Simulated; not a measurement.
# F6PtHg, a composed functional: a self-consistent calculation at fixed positions

Program: an electronic-structure code (development build), plane waves with its own PAW datasets. The cell is a crystal's, with a point defect. It was generated, and needn't be a real material.

## Input

Lengths are in Å, energies in eV and positions fractional. Keys for the starting density, mixing and convergence are left out.

```yaml
crystal:
  lattice:
    - [5.168168, 0.026273, -0.045516]
    - [-2.561331, 4.563631, 0.012199]
    - [-0.057373, -3.06248, 4.910841]
  atoms:
    - { symbol: F, position: [0.202274, 0.847896, 0.777159] }
    - { symbol: F, position: [0.874598, 0.143983, 0.803493] }
    - { symbol: F, position: [0.629005, 0.533949, 0.776082] }
    - { symbol: F, position: [0.726212, 0.124261, 0.15339] }
    - { symbol: F, position: [0.060417, 0.860085, 0.217202] }
    - { symbol: F, position: [0.457323, 0.487087, 0.244225] }
    - { symbol: Pt, position: [0.01309, 0.984505, 0.996523] }
    - { symbol: Hg, position: [0.565023, 0.013749, 0.541784] }
kpoints:
  mp_grid: { grid: [4, 5, 4], shift: [0.0, 0.0, 0.5] }
magnetization:
  spin_polarized: false
scf:
  occupations: { method: fermi_dirac }
  lower_state_search: "off"
hamiltonian:
  pseudopotentials: { kind: paw }
  xc: { exchange: { rpw86: 0.14, slater: 0.86 }, correlation: lda }
basis:
  ecutwfc: 420
```

## Result

- Free energy: -30674.0228 eV per cell, -3834.2529 eV per atom (its zero depends on the PAW datasets)
- Energy extrapolated to zero smearing: -30674.0197 eV per cell
- Valence electrons: 80
- k-points at the start of the run: 40
- Spin: not polarised

Electrons near each atom are the smooth valence density's integral over a sphere (radii in Å: F 0.96, Pt 1.40, Hg 1.40). The spheres may overlap, only waves up to 11 Å⁻¹ are summed, and the values aren't ionic charges.

| Atom | Electrons |
|---|---|
| F 1 | 6.86 |
| F 2 | 6.89 |
| F 3 | 6.67 |
| F 4 | 6.64 |
| F 5 | 6.82 |
| F 6 | 6.59 |
| Pt 7 | 18.23 |
| Hg 8 | 18.79 |

Long-wave Fourier components of the smooth valence density, as its integral over the cell times exp(-iG·r), in electrons:

| h k l | d, Å | Re | Im |
|---|---|---|---|
| 0 0 1 | 4.903 | 8.02 | 5.15 |
| 0 1 -1 | 4.375 | 3.39 | -3.63 |
| 1 -1 0 | 4.302 | 2.16 | -0.77 |
| 1 0 0 | 4.299 | -0.05 | 10.2 |
| 1 0 -1 | 3.881 | 30.0 | -2.17 |
| 0 1 0 | 3.878 | 30.6 | 1.31 |
| 1 -1 1 | 3.805 | 23.2 | -11.6 |
| 0 1 -2 | 2.873 | 22.4 | 4.85 |
| 1 -1 -1 | 2.861 | 19.1 | 1.39 |
| 1 0 1 | 2.828 | 19.3 | -2.11 |
| 1 1 -1 | 2.639 | 12.1 | -1.45 |
| 1 -2 1 | 2.616 | 2.41 | -9.58 |
| 2 -1 0 | 2.584 | 0.51 | -11.5 |
| 1 0 -2 | 2.485 | -3.84 | -3.38 |

This state isn't known to be the ground state.
